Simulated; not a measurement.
# F2H, HSE06: a self-consistent calculation at fixed positions

Program: an electronic-structure code (development build), plane waves with its own PAW datasets. The cell is a known structure type with other elements put in, then strained and with its atoms displaced. It was generated, and needn't be a real material.

## Input

Lengths are in Å, energies in eV and positions fractional. Keys for the starting density, mixing and convergence are left out.

```yaml
crystal:
  lattice:
    - [-0.03753, 2.346404, 2.265865]
    - [2.443999, -0.074031, 2.302366]
    - [2.440804, 2.379711, -0.070837]
  atoms:
    - { symbol: F, position: [0.266883, 0.164702, 0.245639] }
    - { symbol: F, position: [0.811935, 0.708889, 0.718627] }
    - { symbol: H, position: [0.975644, 0.97516, 0.038203] }
kpoints:
  mp_grid: { grid: [4, 4, 4], shift: [0, 0, 0] }
magnetization:
  spin_polarized: false
scf:
  occupations: { method: fermi_dirac }
hamiltonian:
  pseudopotentials: { kind: paw }
  xc: hse06
basis:
  ecutwfc: 420
```

## Result

The hybrid ran on the mesh above. Its free energy and density were then corrected to a 7×6×6 mesh, by adding the change that a PBE run showed between the two meshes.

- Free energy: -1624.0916 eV per cell, -541.3639 eV per atom (its zero depends on the PAW datasets)
- Valence electrons: 15
- k-points at the start of the run: 36
- Spin: not polarised

Electrons near each atom are the smooth valence density's integral over a sphere (radii in Å: F 0.96, H 0.66). The spheres may overlap, only waves up to 11 Å⁻¹ are summed, and the values aren't ionic charges.

| Atom | Electrons |
|---|---|
| F 1 | 6.47 |
| F 2 | 6.46 |
| H 3 | 0.19 |

Long-wave Fourier components of the smooth valence density, as its integral over the cell times exp(-iG·r), in electrons:

| h k l | d, Å | Re | Im |
|---|---|---|---|
| 0 1 0 | 2.805 | 1.57 | 0.58 |
| 0 0 1 | 2.802 | -0.64 | -0.17 |
| 1 0 0 | 2.746 | 1.63 | -0.30 |
| 1 1 1 | 2.690 | -1.67 | -0.51 |
| 0 1 1 | 2.461 | -7.97 | -4.62 |
| 1 0 1 | 2.398 | -8.91 | 1.21 |
| 1 1 0 | 2.318 | -8.57 | -1.26 |
| 1 -1 0 | 1.732 | 5.19 | -3.83 |
| 0 1 -1 | 1.706 | 6.14 | 1.81 |
| 1 1 2 | 1.703 | 5.85 | 2.23 |
| 1 0 -1 | 1.700 | 5.94 | -2.17 |
| 1 2 1 | 1.675 | 4.77 | 3.64 |
| 2 1 1 | 1.630 | 5.76 | 0.09 |
| 0 2 1 | 1.479 | -0.54 | -0.77 |

This state isn't known to be the ground state.
